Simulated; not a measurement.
# Zr4N4Br4, r2SCAN: a self-consistent calculation at fixed positions

Program: an electronic-structure code (development build), plane waves with its own PAW datasets. The cell is strained, with displaced atoms. It was generated, and needn't be a real material.

## Input

Lengths are in Å, energies in eV and positions fractional. Keys for the starting density, mixing and convergence are left out.

```yaml
crystal:
  lattice:
    - [4.069749, 3.42515, 0.024477]
    - [-4.131479, 3.496103, 0.039059]
    - [-0.015413, 0.07719, 8.438561]
  atoms:
    - { symbol: Zr, position: [0.249142, 0.248822, 0.097202] }
    - { symbol: Zr, position: [0.741506, 0.744532, 0.09353] }
    - { symbol: Zr, position: [0.749042, 0.248472, 0.904936] }
    - { symbol: Zr, position: [0.247699, 0.750785, 0.906907] }
    - { symbol: "N", position: [0.992046, 0.993115, 0.965075] }
    - { symbol: "N", position: [0.502061, 0.508198, 0.962549] }
    - { symbol: "N", position: [0.503173, 0.998679, 0.037852] }
    - { symbol: "N", position: [0.006683, 0.495335, 0.042141] }
    - { symbol: Br, position: [0.003785, 0.998474, 0.353315] }
    - { symbol: Br, position: [0.492206, 0.500687, 0.354999] }
    - { symbol: Br, position: [0.506934, 0.006306, 0.654197] }
    - { symbol: Br, position: [0.993343, 0.49886, 0.646749] }
kpoints:
  mp_grid: { grid: [4, 4, 2], shift: [0.0, 0.0, 0.5] }
magnetization:
  spin_polarized: false
scf:
  occupations: { method: fermi_dirac }
  lower_state_search: "off"
hamiltonian:
  pseudopotentials: { kind: paw }
  xc: r2scan
basis:
  ecutwfc: 500
```

## Result

- Free energy: -29512.2356 eV per cell, -2459.3530 eV per atom (its zero depends on the PAW datasets)
- Energy extrapolated to zero smearing: -29512.2356 eV per cell
- Valence electrons: 96
- k-points at the start of the run: 16
- Spin: not polarised

Electrons near each atom are the smooth valence density's integral over a sphere (radii in Å: Zr 1.40, N 1.02, Br 1.40). The spheres may overlap, only waves up to 11 Å⁻¹ are summed, and the values aren't ionic charges.

| Atom | Electrons |
|---|---|
| Zr 1 | 10.44 |
| Zr 2 | 10.58 |
| Zr 3 | 10.46 |
| Zr 4 | 10.49 |
| N 5 | 5.19 |
| N 6 | 5.20 |
| N 7 | 5.20 |
| N 8 | 5.17 |
| Br 9 | 6.14 |
| Br 10 | 6.14 |
| Br 11 | 6.16 |
| Br 12 | 6.14 |

Long-wave Fourier components of the smooth valence density, as its integral over the cell times exp(-iG·r), in electrons:

| h k l | d, Å | Re | Im |
|---|---|---|---|
| 0 0 1 | 8.438 | 39.0 | -0.17 |
| 0 1 0 | 5.335 | -0.11 | 0.17 |
| 1 0 0 | 5.243 | -0.34 | 0.25 |
| 0 1 1 | 4.543 | 0.23 | 0.92 |
| 1 0 1 | 4.477 | -1.39 | 0.11 |
| 0 1 -1 | 4.476 | 0.14 | 0.25 |
| 1 0 -1 | 4.430 | 0.50 | 0.30 |
| 0 0 2 | 4.219 | 21.8 | -0.28 |
| 1 -1 0 | 4.100 | 0.01 | 0.59 |
| 1 -1 -1 | 3.693 | -0.55 | 25.4 |
| 1 -1 1 | 3.683 | 0.16 | -24.1 |
| 1 1 0 | 3.460 | 0.01 | -0.09 |
| 0 1 2 | 3.336 | -0.69 | 1.17 |
| 1 0 2 | 3.306 | 0.25 | 0.17 |

This state isn't known to be the ground state.
